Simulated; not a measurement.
# Ni2Cr4O8, a composed functional +U: a self-consistent calculation at fixed positions

Program: an electronic-structure code (development build), plane waves with its own PAW datasets. The cell matches entry 1011030 of the Crystallography Open Database, at 0.967 times its volume per atom.

## Input

Lengths are in Å, energies in eV and positions fractional. Keys for the starting density, mixing and convergence are left out.

```yaml
crystal:
  lattice:
    - [0.0, 4.1028377, 4.1028377]
    - [4.1028377, 0.0, 4.1028377]
    - [4.1028377, 4.1028377, 0.0]
  atoms:
    - { symbol: Ni, position: [0.0, 0.0, 0.0] }
    - { symbol: Ni, position: [0.25, 0.25, 0.25] }
    - { symbol: Cr, position: [0.625, 0.625, 0.625] }
    - { symbol: Cr, position: [0.125, 0.625, 0.625] }
    - { symbol: Cr, position: [0.625, 0.625, 0.125] }
    - { symbol: Cr, position: [0.625, 0.125, 0.625] }
    - { symbol: O, position: [0.375, 0.375, 0.375] }
    - { symbol: O, position: [0.375, 0.875, 0.875] }
    - { symbol: O, position: [0.375, 0.375, 0.875] }
    - { symbol: O, position: [0.875, 0.375, 0.875] }
    - { symbol: O, position: [0.875, 0.375, 0.375] }
    - { symbol: O, position: [0.875, 0.875, 0.875] }
    - { symbol: O, position: [0.375, 0.875, 0.375] }
    - { symbol: O, position: [0.875, 0.875, 0.375] }
kpoints:
  mp_grid: { grid: [4, 4, 4], shift: [0.0, 0.0, 0.0] }
magnetization:
  spin_polarized: false
scf:
  occupations: { method: fermi_dirac, width: 0.0155 }
  lower_state_search: "off"
hamiltonian:
  pseudopotentials: { kind: paw }
  xc: { exchange: r2scan, correlation: pbe }
  hubbard:
    projectors: all-electron-ortho-atomic
    sites:
      - { species: Cr, l: d, u_eff: 2.57 }
      - { species: Ni, l: d, u_eff: 4.14 }
basis:
  ecutwfc: 500
```

## Result

- Free energy: -29748.7070 eV per cell, -2124.9076 eV per atom (its zero depends on the PAW datasets)
- Energy extrapolated to zero smearing: -29748.6965 eV per cell
- Valence electrons: 140
- k-points at the start of the run: 8
- Spin: not polarised

Electrons near each atom are the smooth valence density's integral over a sphere (radii in Å: Ni 1.38, Cr 1.40, O 0.95). The spheres may overlap, only waves up to 11 Å⁻¹ are summed, and the values aren't ionic charges.

| Atom | Electrons |
|---|---|
| Ni 1 | 19.23 |
| Ni 2 | 19.23 |
| Cr 3 | 13.76 |
| Cr 4 | 13.76 |
| Cr 5 | 13.76 |
| Cr 6 | 13.76 |
| O 7 | 5.78 |
| O 8 | 5.78 |
| O 9 | 5.78 |
| O 10 | 5.78 |
| O 11 | 5.78 |
| O 12 | 5.78 |
| O 13 | 5.78 |
| O 14 | 5.78 |

Eigenvalues of the Hubbard occupation matrices (for one spin):

- Ni 1 3d: 0.76 0.76 0.76 0.98 0.98
- Ni 2 3d: 0.76 0.76 0.76 0.98 0.98
- Cr 3 3d: 0.24 0.24 0.46 0.46 0.86
- Cr 4 3d: 0.24 0.24 0.46 0.46 0.86
- Cr 5 3d: 0.24 0.24 0.46 0.46 0.86
- Cr 6 3d: 0.24 0.24 0.46 0.46 0.86

Long-wave Fourier components of the smooth valence density, as its integral over the cell times exp(-iG·r), in electrons:

| h k l | d, Å | Re | Im |
|---|---|---|---|
| 0 0 1 | 4.737 | -0.51 | 0.51 |
| 0 1 0 | 4.737 | -0.51 | 0.51 |
| 1 0 0 | 4.737 | -0.51 | 0.51 |
| 1 1 1 | 4.737 | -0.51 | -0.51 |
| 0 1 -1 | 2.901 | 26.7 | 0.00 |
| 1 0 -1 | 2.901 | 26.7 | 0.00 |
| 1 1 2 | 2.901 | 26.7 | 0.00 |
| 1 -1 0 | 2.901 | 26.7 | 0.00 |
| 1 2 1 | 2.901 | 26.7 | 0.00 |
| 2 1 1 | 2.901 | 26.7 | 0.00 |
| 0 1 2 | 2.474 | 23.5 | 23.5 |
| 0 2 1 | 2.474 | 23.5 | 23.5 |
| 1 0 2 | 2.474 | 23.5 | 23.5 |
| 1 1 -1 | 2.474 | 23.5 | -23.5 |

A later search on this cell and these settings reached a state 51 meV per atom lower, so the state above isn't the ground state.
